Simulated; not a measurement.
# Rh6As4K, PBE: a self-consistent calculation at fixed positions

Program: an electronic-structure code (development build), plane waves with its own PAW datasets. The cell is a known structure type with other elements put in, then strained and with its atoms displaced. It was generated, and needn't be a real material.

## Input

Lengths are in Å, energies in eV and positions fractional. Keys for the starting density, mixing and convergence are left out.

```yaml
crystal:
  lattice:
    - [7.198487, 0.015198, 0.076369]
    - [-3.586082, 6.461611, -0.082036]
    - [0.039785, -0.026379, 3.877205]
  atoms:
    - { symbol: Rh, position: [0.20845, 0.786041, 0.487988] }
    - { symbol: Rh, position: [0.5979, 0.787855, 0.501184] }
    - { symbol: Rh, position: [0.234682, 0.42367, 0.565153] }
    - { symbol: As, position: [0.816028, 0.193333, 0.502095] }
    - { symbol: As, position: [0.364615, 0.189713, 0.528776] }
    - { symbol: As, position: [0.814935, 0.627424, 0.458609] }
    - { symbol: As, position: [0.325226, 0.646706, 0.918148] }
    - { symbol: K, position: [0.975102, 0.990194, 0.073428] }
    - { symbol: Rh, position: [0.545439, 0.477753, 0.993681] }
    - { symbol: Rh, position: [0.905832, 0.46695, 0.977065] }
    - { symbol: Rh, position: [0.526544, 0.063093, 0.06435] }
kpoints:
  mp_grid: { grid: [3, 3, 5], shift: [0.0, 0.0, 0.0] }
magnetization:
  spin_polarized: false
scf:
  occupations: { method: fermi_dirac }
  lower_state_search: "off"
hamiltonian:
  pseudopotentials: { kind: paw }
  xc: pbe
basis:
  ecutwfc: 420
```

## Result

- Free energy: -59381.1616 eV per cell, -5398.2874 eV per atom (its zero depends on the PAW datasets)
- Energy extrapolated to zero smearing: -59381.0722 eV per cell
- Valence electrons: 171
- k-points at the start of the run: 23
- Spin: not polarised

Electrons near each atom are the smooth valence density's integral over a sphere (radii in Å: Rh 1.40, As 1.40, K 1.40). The spheres may overlap, only waves up to 11 Å⁻¹ are summed, and the values aren't ionic charges.

| Atom | Electrons |
|---|---|
| Rh 1 | 16.39 |
| Rh 2 | 16.47 |
| Rh 3 | 16.94 |
| As 4 | 14.15 |
| As 5 | 14.26 |
| As 6 | 14.45 |
| As 7 | 15.34 |
| K 8 | 8.06 |
| Rh 9 | 16.41 |
| Rh 10 | 16.35 |
| Rh 11 | 16.21 |

Long-wave Fourier components of the smooth valence density, as its integral over the cell times exp(-iG·r), in electrons:

| h k l | d, Å | Re | Im |
|---|---|---|---|
| 0 1 0 | 6.469 | -22.6 | 7.21 |
| 1 0 0 | 6.301 | -20.6 | -1.96 |
| 1 -1 0 | 6.278 | -13.7 | 3.46 |
| 0 0 1 | 3.876 | -18.6 | 3.79 |
| 1 1 0 | 3.706 | -3.57 | 1.03 |
| 1 -2 0 | 3.692 | -6.04 | -0.58 |
| 2 -1 0 | 3.599 | -3.96 | -3.00 |
| 0 1 -1 | 3.345 | -11.3 | 7.86 |
| 1 -1 1 | 3.336 | -19.2 | -5.62 |
| 1 0 1 | 3.319 | 4.87 | 6.20 |
| 0 1 1 | 3.305 | -8.46 | -19.2 |
| 1 0 -1 | 3.285 | -19.6 | 9.08 |
| 1 -1 -1 | 3.262 | 1.77 | -7.27 |
| 0 2 0 | 3.234 | 2.11 | -14.9 |

This state isn't known to be the ground state.
